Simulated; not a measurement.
# Ag2F8Au2, r2SCAN: a self-consistent calculation at fixed positions

Program: an electronic-structure code (development build), plane waves with its own PAW datasets. The cell is a known structure type with other elements put in, at an estimated volume, with no exact symmetry. It was generated, and needn't be a real material.

## Input

Lengths are in Å, energies in eV and positions fractional. Keys for the starting density, mixing and convergence are left out.

```yaml
crystal:
  lattice:
    - [0.01765406, 5.86234427, -0.1117529]
    - [5.80358244, 0.01765406, -0.14827077]
    - [3.0490919, 3.04436748, -5.71702514]
  atoms:
    - { symbol: Ag, position: [0.270107, 0.259816, 0.487904] }
    - { symbol: Ag, position: [0.753606, 0.760803, 0.491842] }
    - { symbol: F, position: [0.545748, 0.054807, 0.233717] }
    - { symbol: F, position: [0.046409, 0.212372, 0.225368] }
    - { symbol: F, position: [0.206499, 0.721733, 0.242292] }
    - { symbol: F, position: [0.724708, 0.549118, 0.238771] }
    - { symbol: F, position: [0.947056, 0.779068, 0.764161] }
    - { symbol: F, position: [0.453971, 0.955513, 0.75034] }
    - { symbol: F, position: [0.290931, 0.447717, 0.764263] }
    - { symbol: F, position: [0.784083, 0.292084, 0.763189] }
    - { symbol: Au, position: [0.503602, 0.990826, 0.999693] }
    - { symbol: Au, position: [0.986517, 0.480977, 0.016894] }
kpoints:
  mp_grid: { grid: [4, 4, 3], shift: [0.5, 0.5, 0.5] }
magnetization:
  spin_polarized: false
scf:
  occupations: { method: gaussian, width: 0.0328 }
  lower_state_search: "off"
hamiltonian:
  pseudopotentials: { kind: paw }
  xc: r2scan
basis:
  ecutwfc: 500
```

## Result

- Free energy: -48004.1371 eV per cell, -4000.3448 eV per atom (its zero depends on the PAW datasets)
- Energy extrapolated to zero smearing: -48004.1371 eV per cell
- Valence electrons: 132
- k-points at the start of the run: 24
- Spin: not polarised

Electrons near each atom are the smooth valence density's integral over a sphere (radii in Å: Ag 1.40, F 0.96, Au 1.40). The spheres may overlap, only waves up to 11 Å⁻¹ are summed, and the values aren't ionic charges.

| Atom | Electrons |
|---|---|
| Ag 1 | 17.68 |
| Ag 2 | 17.70 |
| F 3 | 6.68 |
| F 4 | 6.83 |
| F 5 | 6.77 |
| F 6 | 6.76 |
| F 7 | 6.70 |
| F 8 | 6.66 |
| F 9 | 6.69 |
| F 10 | 6.74 |
| Au 11 | 18.27 |
| Au 12 | 18.57 |

Long-wave Fourier components of the smooth valence density, as the integral over the cell of the density times exp(-iG·r), in electrons:

| h k l | d, Å | Re | Im |
|---|---|---|---|
| 0 0 1 | 5.579 | 3.08 | -3.60 |
| 1 0 1 | 5.269 | 1.94 | -0.86 |
| 0 1 1 | 5.254 | -0.63 | -0.85 |
| 1 0 0 | 5.109 | -1.38 | 2.25 |
| 0 1 0 | 5.043 | 0.07 | -1.25 |
| 1 1 1 | 4.131 | -10.3 | -4.64 |
| 1 -1 0 | 4.112 | -10.6 | -0.39 |
| 1 1 2 | 3.423 | -54.5 | 0.90 |
| 1 -1 -1 | 3.325 | -51.4 | 1.90 |
| 1 -1 1 | 3.295 | -52.2 | 2.06 |
| 1 1 0 | 3.225 | -52.0 | 1.00 |
| 0 1 2 | 3.204 | -0.15 | 0.30 |
| 1 0 2 | 3.195 | -1.06 | -1.46 |
| 1 0 -1 | 3.088 | 2.29 | 3.38 |

This state isn't known to be the ground state.
